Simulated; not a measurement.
# PtLa2Br6, PBEsol: a self-consistent calculation at fixed positions

Program: an electronic-structure code (development build), plane waves with its own PAW datasets. The cell is a known structure type with other elements put in, then strained and with its atoms displaced. It was generated, and needn't be a real material.

## Input

Lengths are in Å, energies in eV and positions fractional. Keys for the starting density, mixing and convergence are left out.

```yaml
crystal:
  lattice:
    - [-0.125368, 5.256389, 5.203368]
    - [5.012785, -0.008737, 5.086737]
    - [5.040554, 5.167527, -0.036506]
  atoms:
    - { symbol: Pt, position: [0.003528, 0.010866, 0.993557] }
    - { symbol: La, position: [0.243685, 0.2516, 0.246647] }
    - { symbol: La, position: [0.757996, 0.748894, 0.744674] }
    - { symbol: Br, position: [0.757273, 0.239283, 0.235664] }
    - { symbol: Br, position: [0.237666, 0.7627, 0.229971] }
    - { symbol: Br, position: [0.234001, 0.757324, 0.767722] }
    - { symbol: Br, position: [0.756679, 0.246192, 0.752812] }
    - { symbol: Br, position: [0.235716, 0.229694, 0.760359] }
    - { symbol: Br, position: [0.761895, 0.763334, 0.2392] }
kpoints:
  mp_grid: { grid: [3, 3, 3], shift: [0.0, 0.0, 0.5] }
magnetization:
  spin_polarized: false
scf:
  occupations: { method: fermi_dirac, width: 0.0989 }
  lower_state_search: "off"
hamiltonian:
  pseudopotentials: { kind: paw }
  xc: pbesol
basis:
  ecutwfc: 420
```

## Result

- Free energy: -41131.8817 eV per cell, -4570.2091 eV per atom (its zero depends on the PAW datasets)
- Energy extrapolated to zero smearing: -41131.6441 eV per cell
- Valence electrons: 82
- k-points at the start of the run: 14
- Spin: not polarised

Electrons near each atom are the smooth valence density's integral over a sphere (radii in Å: Pt 1.40, La 1.40, Br 1.40). The spheres may overlap, only waves up to 11 Å⁻¹ are summed, and the values aren't ionic charges.

| Atom | Electrons |
|---|---|
| Pt 1 | 17.39 |
| La 2 | 8.06 |
| La 3 | 8.05 |
| Br 4 | 6.16 |
| Br 5 | 6.14 |
| Br 6 | 6.14 |
| Br 7 | 6.09 |
| Br 8 | 6.22 |
| Br 9 | 6.09 |

Long-wave Fourier components of the smooth valence density, as its integral over the cell times exp(-iG·r), in electrons:

| h k l | d, Å | Re | Im |
|---|---|---|---|
| 1 0 0 | 6.081 | 18.8 | -0.30 |
| 0 0 1 | 5.944 | 18.1 | 0.66 |
| 0 1 0 | 5.900 | 17.7 | -1.04 |
| 1 1 1 | 5.885 | 18.2 | -0.67 |
| 1 0 1 | 5.215 | 11.1 | -0.52 |
| 1 1 0 | 5.161 | 11.1 | -1.25 |
| 0 1 1 | 5.087 | 11.1 | -0.27 |
| 2 1 1 | 3.696 | 15.7 | -1.09 |
| 1 0 -1 | 3.678 | 15.7 | -1.77 |
| 1 -1 0 | 3.676 | 15.6 | -0.03 |
| 0 1 -1 | 3.641 | 15.5 | -1.06 |
| 1 1 2 | 3.608 | 15.5 | -0.24 |
| 1 2 1 | 3.570 | 15.4 | -1.84 |
| 2 0 1 | 3.173 | 10.4 | -0.13 |

This state isn't known to be the ground state.
